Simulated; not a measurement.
# Ga4Se6, r2SCAN0: a self-consistent calculation at fixed positions

Program: an electronic-structure code (development build), plane waves with its own PAW datasets. The cell is a known structure type with other elements put in, at an estimated volume. It was generated, and needn't be a real material.

## Input

Lengths are in Å, energies in eV and positions fractional. Keys for the starting density, mixing and convergence are left out.

```yaml
crystal:
  lattice:
    - [0.0, 6.624446, 0.0]
    - [5.752754, -3.312223, 0.0]
    - [3.764301, 0.0, -6.22296]
  atoms:
    - { symbol: Ga, position: [0.44447, 0.08426, 0.87488] }
    - { symbol: Ga, position: [0.63979, 0.08426, 0.37488] }
    - { symbol: Ga, position: [0.13232, 0.40052, 0.88441] }
    - { symbol: Ga, position: [0.2682, 0.40052, 0.38441] }
    - { symbol: Se, position: [0.0811, 0.99, 0.0162] }
    - { symbol: Se, position: [0.9089, 0.99, 0.5162] }
    - { symbol: Se, position: [0.2453, 0.6756, 0.5001] }
    - { symbol: Se, position: [0.4303, 0.6756, 0.0001] }
    - { symbol: Se, position: [0.7581, 0.3482, 0.9916] }
    - { symbol: Se, position: [0.5901, 0.3482, 0.4916] }
kpoints:
  mp_grid: { grid: [2, 2, 2], shift: [0, 0, 0] }
magnetization:
  spin_polarized: false
scf:
  occupations: { method: fermi_dirac, width: 0.0105 }
hamiltonian:
  pseudopotentials: { kind: paw }
  xc: r2scan0
basis:
  ecutwfc: 500
```

## Result

The hybrid ran on the mesh above. Its free energy and density were then corrected to a 4×4×3 mesh, by adding the change that an r2SCAN run showed between the two meshes.

- Free energy: -48028.2215 eV per cell, -4802.8222 eV per atom (its zero depends on the PAW datasets)
- Valence electrons: 148
- k-points at the start of the run: 6
- Spin: not polarised

Electrons near each atom are the smooth valence density's integral over a sphere (radii in Å: Ga 1.40, Se 1.40). The spheres may overlap, only waves up to 11 Å⁻¹ are summed, and the values aren't ionic charges.

| Atom | Electrons |
|---|---|
| Ga 1 | 12.29 |
| Ga 2 | 12.29 |
| Ga 3 | 12.28 |
| Ga 4 | 12.28 |
| Se 5 | 15.21 |
| Se 6 | 15.21 |
| Se 7 | 15.22 |
| Se 8 | 15.22 |
| Se 9 | 15.22 |
| Se 10 | 15.22 |

Long-wave Fourier components of the smooth valence density, as its integral over the cell times exp(-iG·r), in electrons:

| h k l | d, Å | Re | Im |
|---|---|---|---|
| 1 0 0 | 5.496 | -10.6 | -12.4 |
| 1 -1 0 | 5.496 | -10.6 | 12.4 |
| 0 1 0 | 4.922 | 0.54 | -20.0 |
| 1 0 1 | 4.878 | 8.93 | -2.44 |
| 1 -1 -1 | 4.878 | -8.93 | -2.44 |
| 1 0 -1 | 3.631 | -0.93 | -9.32 |
| 1 -1 1 | 3.631 | 0.93 | -9.32 |
| 0 1 2 | 3.604 | 20.6 | -3.07 |
| 1 1 1 | 3.319 | -1.60 | -55.2 |
| 1 -2 -1 | 3.319 | 1.60 | -55.2 |
| 2 -1 0 | 3.312 | 50.5 | 0.00 |
| 1 0 2 | 3.122 | 10.8 | -14.2 |
| 1 -1 -2 | 3.122 | 10.8 | 14.2 |
| 0 0 2 | 3.111 | 68.7 | 34.6 |

This state isn't known to be the ground state.
